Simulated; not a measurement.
# LuGe2, r2SCAN: a self-consistent calculation at fixed positions

Program: an electronic-structure code (development build), plane waves with its own PAW datasets. The cell is a known structure type with other elements put in, then strained and with its atoms displaced. It was generated, and needn't be a real material.

## Input

Lengths are in Å, energies in eV and positions fractional. Keys for the starting density, mixing and convergence are left out.

```yaml
crystal:
  lattice:
    - [3.945727, 0.007079, -0.054184]
    - [-1.966733, 3.446673, 0.046675]
    - [-0.058519, 0.024422, 4.211516]
  atoms:
    - { symbol: Lu, position: [0.035391, 0.968913, 0.070908] }
    - { symbol: Ge, position: [0.387282, 0.713129, 0.504574] }
    - { symbol: Ge, position: [0.659062, 0.313552, 0.51256] }
kpoints:
  mp_grid: { grid: [5, 5, 4], shift: [0.0, 0.5, 0.5] }
magnetization:
  spin_polarized: false
scf:
  occupations: { method: fermi_dirac }
  lower_state_search: "off"
hamiltonian:
  pseudopotentials: { kind: paw }
  xc: r2scan
basis:
  ecutwfc: 500
```

## Result

- Free energy: -23348.9841 eV per cell, -7782.9947 eV per atom (its zero depends on the PAW datasets)
- Energy extrapolated to zero smearing: -23348.9615 eV per cell
- Valence electrons: 53
- k-points at the start of the run: 50
- Spin: not polarised

Electrons near each atom are the smooth valence density's integral over a sphere (radii in Å: Lu 1.40, Ge 1.40). The spheres may overlap, only waves up to 11 Å⁻¹ are summed, and the values aren't ionic charges.

| Atom | Electrons |
|---|---|
| Lu 1 | 22.89 |
| Ge 2 | 13.62 |
| Ge 3 | 13.59 |

Long-wave Fourier components of the smooth valence density, as its integral over the cell times exp(-iG·r), in electrons:

| h k l | d, Å | Re | Im |
|---|---|---|---|
| 0 0 1 | 4.210 | -4.57 | -7.49 |
| 0 1 0 | 3.450 | 11.7 | 4.16 |
| 1 0 0 | 3.430 | 4.38 | -2.08 |
| 1 -1 0 | 3.419 | 6.13 | -6.84 |
| 1 -1 -1 | 2.693 | 25.0 | 0.39 |
| 0 1 1 | 2.684 | 21.5 | -4.81 |
| 1 0 -1 | 2.683 | 27.8 | 2.44 |
| 0 1 -1 | 2.654 | 17.8 | 9.35 |
| 1 0 1 | 2.636 | 23.6 | -12.0 |
| 1 -1 1 | 2.616 | 19.6 | -13.0 |
| 0 0 2 | 2.105 | 23.3 | -11.8 |
| 1 1 0 | 1.990 | 25.5 | -3.38 |
| 1 -2 0 | 1.984 | 24.3 | -6.86 |
| 2 -1 0 | 1.972 | 23.8 | -10.3 |

This state isn't known to be the ground state.
